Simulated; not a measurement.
# Sr8Ga8H8Si8, PBE: a self-consistent calculation at fixed positions

Program: an electronic-structure code (development build), plane waves with its own PAW datasets. The cell is strained, with displaced atoms. It was generated, and needn't be a real material.

## Input

Lengths are in Å, energies in eV and positions fractional. Keys for the starting density, mixing and convergence are left out.

```yaml
crystal:
  lattice:
    - [6.177081, 3.662182, -5.047329]
    - [-4.026327, 7.52372, 5.30706]
    - [6.217307, 3.893261, 5.265387]
  atoms:
    - { symbol: Sr, position: [0.028857, 0.022863, 0.969933] }
    - { symbol: Sr, position: [0.512259, 0.015452, 0.502876] }
    - { symbol: Sr, position: [0.761213, 0.487084, 0.251578] }
    - { symbol: Sr, position: [0.244755, 0.507766, 0.731883] }
    - { symbol: Sr, position: [0.121531, 0.738226, 0.37105] }
    - { symbol: Sr, position: [0.625669, 0.756273, 0.873256] }
    - { symbol: Sr, position: [0.370139, 0.266777, 0.125403] }
    - { symbol: Sr, position: [0.864573, 0.254247, 0.60772] }
    - { symbol: Ga, position: [0.133968, 0.497086, 0.209687] }
    - { symbol: Ga, position: [0.66103, 0.511242, 0.667029] }
    - { symbol: Ga, position: [0.876759, 0.978278, 0.457141] }
    - { symbol: Ga, position: [0.376528, 0.991548, 0.946975] }
    - { symbol: Ga, position: [0.78048, 0.263923, 0.04988] }
    - { symbol: Ga, position: [0.252101, 0.266164, 0.543234] }
    - { symbol: Ga, position: [0.539742, 0.758847, 0.325988] }
    - { symbol: Ga, position: [0.027035, 0.744761, 0.834196] }
    - { symbol: H, position: [0.96172, 0.5387, 0.355243] }
    - { symbol: H, position: [0.447869, 0.499516, 0.874847] }
    - { symbol: H, position: [0.223185, 0.013781, 0.128285] }
    - { symbol: H, position: [0.732562, 0.005045, 0.628177] }
    - { symbol: H, position: [0.608998, 0.236702, 0.225431] }
    - { symbol: H, position: [0.07469, 0.238372, 0.751702] }
    - { symbol: H, position: [0.345668, 0.76137, 0.457852] }
    - { symbol: H, position: [0.855007, 0.754142, 0.987081] }
    - { symbol: Si, position: [0.000146, 0.265703, 0.158436] }
    - { symbol: Si, position: [0.472037, 0.2477, 0.68896] }
    - { symbol: Si, position: [0.740398, 0.757877, 0.425428] }
    - { symbol: Si, position: [0.226842, 0.744495, 0.927123] }
    - { symbol: Si, position: [0.614663, 0.028143, 0.010231] }
    - { symbol: Si, position: [0.12145, 0.984055, 0.553205] }
    - { symbol: Si, position: [0.345735, 0.482833, 0.315042] }
    - { symbol: Si, position: [0.834214, 0.469771, 0.79892] }
kpoints:
  mp_grid: { grid: [3, 2, 3], shift: [0.5, 0.0, 0.5] }
magnetization:
  spin_polarized: false
scf:
  occupations: { method: fermi_dirac }
  lower_state_search: "off"
hamiltonian:
  pseudopotentials: { kind: paw }
  xc: pbe
basis:
  ecutwfc: 420
```

## Result

- Free energy: -63839.6811 eV per cell, -1994.9900 eV per atom (its zero depends on the PAW datasets)
- Energy extrapolated to zero smearing: -63839.6610 eV per cell
- Valence electrons: 224
- k-points at the start of the run: 10
- Spin: not polarised

Electrons near each atom are the smooth valence density's integral over a sphere (radii in Å: Sr 1.40, Ga 1.40, H 0.66, Si 1.40). The spheres may overlap, only waves up to 11 Å⁻¹ are summed, and the values aren't ionic charges.

| Atom | Electrons |
|---|---|
| Sr 1 | 8.07 |
| Sr 2 | 8.03 |
| Sr 3 | 8.05 |
| Sr 4 | 8.02 |
| Sr 5 | 8.07 |
| Sr 6 | 8.03 |
| Sr 7 | 8.04 |
| Sr 8 | 8.09 |
| Ga 9 | 12.21 |
| Ga 10 | 12.22 |
| Ga 11 | 12.12 |
| Ga 12 | 12.24 |
| Ga 13 | 12.36 |
| Ga 14 | 12.31 |
| Ga 15 | 12.14 |
| Ga 16 | 12.30 |
| H 17 | 0.68 |
| H 18 | 0.63 |
| H 19 | 0.65 |
| H 20 | 0.68 |
| H 21 | 0.70 |
| H 22 | 0.67 |
| H 23 | 0.68 |
| H 24 | 0.67 |
| Si 25 | 3.21 |
| Si 26 | 3.24 |
| Si 27 | 3.50 |
| Si 28 | 3.44 |
| Si 29 | 3.22 |
| Si 30 | 3.20 |
| Si 31 | 3.54 |
| Si 32 | 3.42 |

Long-wave Fourier components of the smooth valence density, as its integral over the cell times exp(-iG·r), in electrons:

| h k l | d, Å | Re | Im |
|---|---|---|---|
| 0 1 0 | 8.428 | -3.61 | -0.54 |
| 0 1 1 | 7.776 | 1.92 | 2.85 |
| 1 -1 0 | 7.440 | -3.02 | 0.50 |
| 1 0 0 | 7.435 | 4.98 | 0.87 |
| 0 0 1 | 7.434 | -3.80 | 0.73 |
| 1 0 1 | 7.247 | 0.12 | -4.30 |
| 1 1 1 | 5.627 | 6.89 | 0.73 |
| 1 -1 1 | 5.372 | -4.31 | -5.99 |
| 1 -1 -1 | 5.152 | -41.2 | -25.6 |
| 0 2 1 | 4.814 | 1.17 | 0.61 |
| 1 -2 0 | 4.653 | 0.87 | -0.64 |
| 1 1 0 | 4.649 | -5.20 | -1.30 |
| 0 1 -1 | 4.574 | 4.30 | -5.74 |
| 1 -2 -1 | 4.465 | -1.10 | 2.02 |

This state isn't known to be the ground state.
